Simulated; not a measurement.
# Si2S2Zr2, r2SCAN: a self-consistent calculation at fixed positions

Program: an electronic-structure code (development build), plane waves with its own PAW datasets. The cell is strained, with displaced atoms. It was generated, and needn't be a real material.

## Input

Lengths are in Å, energies in eV and positions fractional. Keys for the starting density, mixing and convergence are left out.

```yaml
crystal:
  lattice:
    - [3.496785, 0.018072, 0.00233]
    - [0.018072, 3.568404, -0.056586]
    - [0.005297, -0.128633, 8.186042]
  atoms:
    - { symbol: Si, position: [0.022602, 0.054903, 0.002593] }
    - { symbol: Si, position: [0.579895, 0.521929, 0.038296] }
    - { symbol: S, position: [0.936654, 0.4986, 0.624981] }
    - { symbol: S, position: [0.539016, 0.983527, 0.380498] }
    - { symbol: Zr, position: [0.943514, 0.456113, 0.297726] }
    - { symbol: Zr, position: [0.494342, 0.044369, 0.685295] }
kpoints:
  mp_grid: { grid: [5, 5, 3], shift: [0.5, 0.5, 0.5] }
magnetization:
  spin_polarized: false
scf:
  occupations: { method: methfessel_paxton, width: 0.243 }
  lower_state_search: "off"
hamiltonian:
  pseudopotentials: { kind: paw }
  xc: r2scan
basis:
  ecutwfc: 500
```

## Result

- Free energy: -11484.7951 eV per cell, -1914.1325 eV per atom (its zero depends on the PAW datasets)
- Energy extrapolated to zero smearing: -11484.7973 eV per cell
- Valence electrons: 44
- k-points at the start of the run: 38
- Spin: not polarised

Electrons near each atom are the smooth valence density's integral over a sphere (radii in Å: Si 1.40, S 1.32, Zr 1.40). The spheres may overlap, only waves up to 11 Å⁻¹ are summed, and the values aren't ionic charges.

| Atom | Electrons |
|---|---|
| Si 1 | 3.49 |
| Si 2 | 3.59 |
| S 3 | 5.76 |
| S 4 | 5.79 |
| Zr 5 | 10.35 |
| Zr 6 | 10.20 |

Long-wave Fourier components of the smooth valence density, as the integral over the cell of the density times exp(-iG·r), in electrons:

| h k l | d, Å | Re | Im |
|---|---|---|---|
| 0 0 1 | 8.183 | -8.39 | -1.15 |
| 0 0 2 | 4.091 | -7.89 | -2.33 |
| 0 1 0 | 3.567 | -0.18 | -3.97 |
| 1 0 0 | 3.497 | -0.37 | 4.95 |
| 0 1 -1 | 3.308 | -0.96 | -7.16 |
| 0 1 1 | 3.233 | -0.52 | 8.43 |
| 1 0 1 | 3.217 | 3.32 | -8.88 |
| 1 0 -1 | 3.214 | -1.07 | 5.86 |
| 0 1 -2 | 2.732 | 1.47 | 3.69 |
| 0 0 3 | 2.728 | 13.3 | 0.79 |
| 1 0 2 | 2.660 | -1.07 | 1.55 |
| 1 0 -2 | 2.656 | 0.14 | -3.72 |
| 0 1 2 | 2.648 | 0.45 | 0.22 |
| 1 1 0 | 2.510 | -10.9 | -2.72 |

This state isn't known to be the ground state.
